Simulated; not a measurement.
# HgTiO3, a composed functional: a self-consistent calculation at fixed positions

Program: an electronic-structure code (development build), plane waves with its own PAW datasets. The cell is a known structure type with other elements put in, then strained and with its atoms displaced. It was generated, and needn't be a real material.

## Input

Lengths are in Å, energies in eV and positions fractional. Keys for the starting density, mixing and convergence are left out.

```yaml
crystal:
  lattice:
    - [3.817473, 0.024823, -0.023775]
    - [0.024823, 3.869396, 0.035786]
    - [-0.023775, 0.035786, 3.967874]
  atoms:
    - { symbol: Hg, position: [0.997999, 0.007537, 0.002596] }
    - { symbol: Ti, position: [0.494, 0.520795, 0.499024], spin: 1.0 }
    - { symbol: O, position: [0.989846, 0.496055, 0.491585] }
    - { symbol: O, position: [0.511754, 0.989589, 0.517701] }
    - { symbol: O, position: [0.489481, 0.486636, 0.023801] }
kpoints:
  mp_grid: { grid: [3, 3, 3], shift: [0, 0, 0] }
magnetization:
  spin_polarized: true
scf:
  occupations: { method: fermi_dirac }
hamiltonian:
  pseudopotentials: { kind: paw }
  xc:
    exchange: hjs_pbesol
    correlation: pbesol
    exx: { coeff: 0.225, omega: 0.295 }
basis:
  ecutwfc: 420
```

## Result

The hybrid ran on the mesh above. Its free energy and density were then corrected to a 5×5×5 mesh, by adding the change that a PBEsol run showed between the two meshes.

- Free energy: -17873.1185 eV per cell, -3574.6237 eV per atom (its zero depends on the PAW datasets)
- Valence electrons: 50
- k-points at the start of the run: 14
- Spin: collinear, with every site's spin moment under 0.01 μB

Electrons near each atom are the smooth valence density's integral over a sphere (radii in Å: Hg 1.40, Ti 1.40, O 0.95). The spheres may overlap, only waves up to 11 Å⁻¹ are summed, and the values aren't ionic charges.

| Atom | Electrons |
|---|---|
| Hg 1 | 18.19 |
| Ti 2 | 12.19 |
| O 3 | 5.73 |
| O 4 | 5.72 |
| O 5 | 5.68 |

Long-wave Fourier components of the smooth valence density, as the integral over the cell of the density times exp(-iG·r), in electrons:

| h k l | d, Å | Re | Im |
|---|---|---|---|
| 0 0 1 | 3.967 | 1.21 | -0.78 |
| 0 1 0 | 3.869 | 1.28 | 0.20 |
| 1 0 0 | 3.817 | 1.23 | 0.23 |
| 0 1 1 | 2.796 | 14.0 | -0.77 |
| 1 0 -1 | 2.768 | 14.1 | -0.28 |
| 0 1 -1 | 2.745 | 14.0 | -3.14 |
| 1 1 0 | 2.735 | 13.8 | -0.75 |
| 1 0 1 | 2.734 | 13.8 | -0.66 |
| 1 -1 0 | 2.700 | 13.6 | 2.13 |
| 1 1 1 | 2.256 | 14.4 | 0.08 |
| 1 -1 -1 | 2.255 | 14.4 | 0.14 |
| 1 1 -1 | 2.248 | 14.2 | 1.91 |
| 1 -1 1 | 2.210 | 13.9 | -1.67 |
| 0 0 2 | 1.984 | 21.2 | -1.43 |

This state isn't known to be the ground state. A hybrid can settle in a wrong state on a partly filled d or f shell, so these values are doubtful.
